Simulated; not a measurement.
# O8Mo2Hg2, r2SCAN: a self-consistent calculation at fixed positions

Program: an electronic-structure code (development build), plane waves with its own PAW datasets. The cell is a slab in vacuum. It was generated, and needn't be a real material.

## Input

Lengths are in Å, energies in eV and positions fractional. Keys for the starting density, mixing and convergence are left out.

```yaml
crystal:
  lattice:
    - [5.230538, 0.0, 0.0]
    - [0.013942, 6.192134, 0.0]
    - [0.0, 0.0, 21.32720951]
  atoms:
    - { symbol: O, position: [0.005973, 0.143322, 0.40219069] }
    - { symbol: O, position: [0.825391, 0.605336, 0.55216217] }
    - { symbol: O, position: [0.333024, 0.437681, 0.55530283] }
    - { symbol: O, position: [0.505231, 0.955787, 0.39855191] }
    - { symbol: O, position: [0.584858, 0.406904, 0.4129983] }
    - { symbol: O, position: [0.262073, 0.892401, 0.54280161] }
    - { symbol: O, position: [0.747958, 0.155537, 0.54824111] }
    - { symbol: O, position: [0.091891, 0.678404, 0.4096974] }
    - { symbol: Mo, position: [0.145768, 0.724306, 0.60062619] }
    - { symbol: Mo, position: [0.639782, 0.32945, 0.60144809] }
    - { symbol: Hg, position: [0.187576, 0.281128, 0.48020253] }
    - { symbol: Hg, position: [0.649518, 0.780722, 0.47437864] }
kpoints:
  mp_grid: { grid: [4, 3, 1], shift: [0.0, 0.5, 0.0] }
magnetization:
  spin_polarized: false
scf:
  occupations: { method: fermi_dirac }
  lower_state_search: "off"
hamiltonian:
  pseudopotentials: { kind: paw }
  xc: r2scan
efield:
  axis: 3
  dipole_correction: true
basis:
  ecutwfc: 500
```

## Result

- Free energy: -42109.0849 eV per cell, -3509.0904 eV per atom (its zero depends on the PAW datasets)
- Energy extrapolated to zero smearing: -42108.8045 eV per cell
- Valence electrons: 116
- k-points at the start of the run: 7
- Spin: not polarised

Electrons near each atom are the smooth valence density's integral over a sphere (radii in Å: O 0.95, Mo 1.40, Hg 1.40). The spheres may overlap, only waves up to 11 Å⁻¹ are summed, and the values aren't ionic charges.

| Atom | Electrons |
|---|---|
| O 1 | 5.21 |
| O 2 | 5.58 |
| O 3 | 5.67 |
| O 4 | 5.22 |
| O 5 | 5.15 |
| O 6 | 5.66 |
| O 7 | 5.74 |
| O 8 | 5.12 |
| Mo 9 | 12.88 |
| Mo 10 | 13.20 |
| Hg 11 | 18.54 |
| Hg 12 | 18.43 |

Long-wave Fourier components of the smooth valence density, as its integral over the cell times exp(-iG·r), in electrons:

| h k l | d, Å | Re | Im |
|---|---|---|---|
| 0 0 1 | 21.327 | -104 | 4.50 |
| 0 0 2 | 10.664 | 72.2 | -6.14 |
| 0 0 3 | 7.109 | -33.8 | 4.25 |
| 0 1 0 | 6.192 | -7.93 | 0.56 |
| 0 1 1 | 5.947 | 6.29 | -7.47 |
| 0 1 -1 | 5.947 | 7.34 | 6.57 |
| 0 1 2 | 5.355 | -3.19 | 11.1 |
| 0 1 -2 | 5.355 | -4.57 | -10.9 |
| 0 0 4 | 5.332 | 1.63 | -0.31 |
| 1 0 0 | 5.231 | -4.63 | -2.29 |
| 1 0 1 | 5.080 | 4.39 | 2.64 |
| 1 0 -1 | 5.080 | 4.27 | 1.88 |
| 1 0 2 | 4.696 | -3.72 | -3.00 |
| 1 0 -2 | 4.696 | -3.38 | -1.40 |

This state isn't known to be the ground state.
